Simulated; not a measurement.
# F20Zn4Al4, a composed functional: a self-consistent calculation at fixed positions

Program: an electronic-structure code (development build), plane waves with its own PAW datasets. The cell is a crystal's, with a point defect. It was generated, and needn't be a real material.

## Input

Lengths are in Å, energies in eV and positions fractional. Keys for the starting density, mixing and convergence are left out.

```yaml
crystal:
  lattice:
    - [0.063268, 0.080921, 6.912612]
    - [3.721702, -9.204285, 1.655714]
    - [3.692863, 3.083658, 1.795561]
  atoms:
    - { symbol: F, position: [0.979717, 0.991387, 0.974585] }
    - { symbol: Zn, position: [0.004724, 0.492673, 0.489574] }
    - { symbol: Zn, position: [0.481617, 0.00993, 0.995608] }
    - { symbol: Zn, position: [0.48149, 0.492245, 0.540031] }
    - { symbol: Al, position: [0.235606, 0.244912, 0.774795] }
    - { symbol: Al, position: [0.279303, 0.741345, 0.225036] }
    - { symbol: Al, position: [0.773112, 0.239141, 0.703164] }
    - { symbol: Al, position: [0.755387, 0.757431, 0.266082] }
    - { symbol: F, position: [0.131123, 0.361239, 0.098888] }
    - { symbol: F, position: [0.121351, 0.874758, 0.622592] }
    - { symbol: Zn, position: [0.65274, 0.376847, 0.080838] }
    - { symbol: F, position: [0.635974, 0.865797, 0.584671] }
    - { symbol: F, position: [0.38309, 0.132289, 0.402283] }
    - { symbol: F, position: [0.336643, 0.634569, 0.918598] }
    - { symbol: F, position: [0.825398, 0.122005, 0.376069] }
    - { symbol: F, position: [0.871941, 0.62782, 0.909426] }
    - { symbol: F, position: [0.026642, 0.218903, 0.735046] }
    - { symbol: F, position: [0.987071, 0.738898, 0.266713] }
    - { symbol: F, position: [0.483307, 0.241922, 0.722662] }
    - { symbol: F, position: [0.498526, 0.73498, 0.216593] }
    - { symbol: F, position: [0.245878, 0.408941, 0.607019] }
    - { symbol: F, position: [0.242699, 0.909079, 0.118535] }
    - { symbol: F, position: [0.75381, 0.376758, 0.581598] }
    - { symbol: F, position: [0.777662, 0.892094, 0.101925] }
    - { symbol: F, position: [0.262757, 0.107283, 0.922405] }
    - { symbol: F, position: [0.241243, 0.613041, 0.412827] }
    - { symbol: F, position: [0.741828, 0.113203, 0.911731] }
    - { symbol: F, position: [0.738158, 0.628591, 0.431926] }
kpoints:
  mp_grid: { grid: [3, 2, 4], shift: [0.5, 0.5, 0.5] }
magnetization:
  spin_polarized: false
scf:
  occupations: { method: gaussian, width: 0.1404 }
  lower_state_search: "off"
hamiltonian:
  pseudopotentials: { kind: paw }
  xc: { exchange: r2scan, correlation: pbesol }
basis:
  ecutwfc: 500
```

## Result

- Free energy: -31728.5277 eV per cell, -1133.1617 eV per atom (its zero depends on the PAW datasets)
- Energy extrapolated to zero smearing: -31728.5052 eV per cell
- Valence electrons: 200
- k-points at the start of the run: 12
- Spin: not polarised

Electrons near each atom are the smooth valence density's integral over a sphere (radii in Å: F 0.96, Zn 1.40, Al 1.40). The spheres may overlap, only waves up to 11 Å⁻¹ are summed, and the values aren't ionic charges.

| Atom | Electrons |
|---|---|
| F 1 | 6.38 |
| Zn 2 | 11.18 |
| Zn 3 | 11.45 |
| Zn 4 | 11.55 |
| Al 5 | 6.97 |
| Al 6 | 6.65 |
| Al 7 | 5.36 |
| Al 8 | 7.03 |
| F 9 | 6.89 |
| F 10 | 6.61 |
| Zn 11 | 11.42 |
| F 12 | 6.91 |
| F 13 | 6.84 |
| F 14 | 6.91 |
| F 15 | 6.77 |
| F 16 | 6.82 |
| F 17 | 6.93 |
| F 18 | 6.94 |
| F 19 | 6.91 |
| F 20 | 6.97 |
| F 21 | 6.81 |
| F 22 | 6.78 |
| F 23 | 6.85 |
| F 24 | 6.79 |
| F 25 | 6.88 |
| F 26 | 6.82 |
| F 27 | 6.77 |
| F 28 | 6.83 |

Long-wave Fourier components of the smooth valence density, as its integral over the cell times exp(-iG·r), in electrons:

| h k l | d, Å | Re | Im |
|---|---|---|---|
| 0 1 0 | 9.459 | -5.19 | -3.92 |
| 1 0 0 | 6.214 | -5.15 | 1.56 |
| 1 1 0 | 5.964 | -1.68 | 5.51 |
| 0 2 0 | 4.730 | 12.6 | -1.81 |
| 1 0 1 | 4.722 | 1.45 | 0.11 |
| 0 1 -1 | 4.706 | 12.3 | -1.86 |
| 1 -1 0 | 4.660 | -3.52 | -4.50 |
| 0 0 1 | 4.553 | -0.28 | -0.36 |
| 1 -1 1 | 4.441 | -3.93 | -0.12 |
| 1 2 0 | 4.357 | -7.14 | -2.08 |
| 1 1 1 | 4.038 | 0.25 | -4.24 |
| 0 2 -1 | 3.941 | -2.02 | -2.91 |
| 0 1 1 | 3.684 | 56.1 | -1.40 |
| 1 -2 1 | 3.559 | -2.88 | 1.49 |

This state isn't known to be the ground state.
